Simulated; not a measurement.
# Ge3Zn3Li3, a composed functional: a self-consistent calculation at fixed positions

Program: an electronic-structure code (development build), plane waves with its own PAW datasets. The cell is strained, with displaced atoms. It was generated, and needn't be a real material.

## Input

Lengths are in Å, energies in eV and positions fractional. Keys for the starting density, mixing and convergence are left out.

```yaml
crystal:
  lattice:
    - [2.169869, 3.764356, -0.00111]
    - [-2.149376, 3.752525, 0.006985]
    - [-0.017723, 0.007427, 9.468242]
  atoms:
    - { symbol: Ge, position: [0.007675, 0.003448, 0.00276] }
    - { symbol: Zn, position: [0.999323, 0.997884, 0.295049] }
    - { symbol: Zn, position: [0.985064, 0.011517, 0.704789] }
    - { symbol: Li, position: [0.328161, 0.331452, 0.500049] }
    - { symbol: Zn, position: [0.652178, 0.660792, 0.997804] }
    - { symbol: Li, position: [0.335527, 0.340074, 0.157527] }
    - { symbol: Li, position: [0.345327, 0.331757, 0.837043] }
    - { symbol: Ge, position: [0.660332, 0.668799, 0.359834] }
    - { symbol: Ge, position: [0.653561, 0.666229, 0.633296] }
kpoints:
  mp_grid: { grid: [5, 5, 2], shift: [0.0, 0.5, 0.0] }
magnetization:
  spin_polarized: false
scf:
  occupations: { method: methfessel_paxton, width: 0.1505 }
  lower_state_search: "off"
hamiltonian:
  pseudopotentials: { kind: paw }
  xc: { exchange: r2scan, correlation: pbe }
basis:
  ecutwfc: 500
```

## Result

- Free energy: -23499.9196 eV per cell, -2611.1022 eV per atom (its zero depends on the PAW datasets)
- Energy extrapolated to zero smearing: -23499.9195 eV per cell
- Valence electrons: 87
- k-points at the start of the run: 26
- Spin: not polarised

Electrons near each atom are the smooth valence density's integral over a sphere (radii in Å: Ge 1.40, Zn 1.40, Li 1.40). The spheres may overlap, only waves up to 11 Å⁻¹ are summed, and the values aren't ionic charges.

| Atom | Electrons |
|---|---|
| Ge 1 | 13.08 |
| Zn 2 | 11.24 |
| Zn 3 | 11.23 |
| Li 4 | 2.61 |
| Zn 5 | 11.32 |
| Li 6 | 2.55 |
| Li 7 | 2.55 |
| Ge 8 | 13.00 |
| Ge 9 | 12.99 |

Long-wave Fourier components of the smooth valence density, as the integral over the cell of the density times exp(-iG·r), in electrons:

| h k l | d, Å | Re | Im |
|---|---|---|---|
| 0 0 1 | 9.468 | 1.14 | -0.40 |
| 0 0 2 | 4.734 | 1.69 | -0.37 |
| 1 1 0 | 3.758 | 13.4 | -23.0 |
| 1 0 0 | 3.754 | 9.08 | 20.9 |
| 0 1 0 | 3.736 | 10.8 | 20.7 |
| 1 1 1 | 3.495 | 8.21 | 3.56 |
| 1 0 -1 | 3.493 | 8.09 | -4.28 |
| 1 1 -1 | 3.491 | 8.26 | 2.93 |
| 1 0 1 | 3.487 | 7.10 | -5.33 |
| 0 1 1 | 3.480 | 8.32 | -4.56 |
| 0 1 -1 | 3.471 | 6.23 | -4.18 |
| 0 0 3 | 3.156 | 43.1 | 0.77 |
| 1 1 2 | 2.946 | -6.81 | -6.86 |
| 1 0 -2 | 2.945 | -7.72 | 3.12 |

This state isn't known to be the ground state.
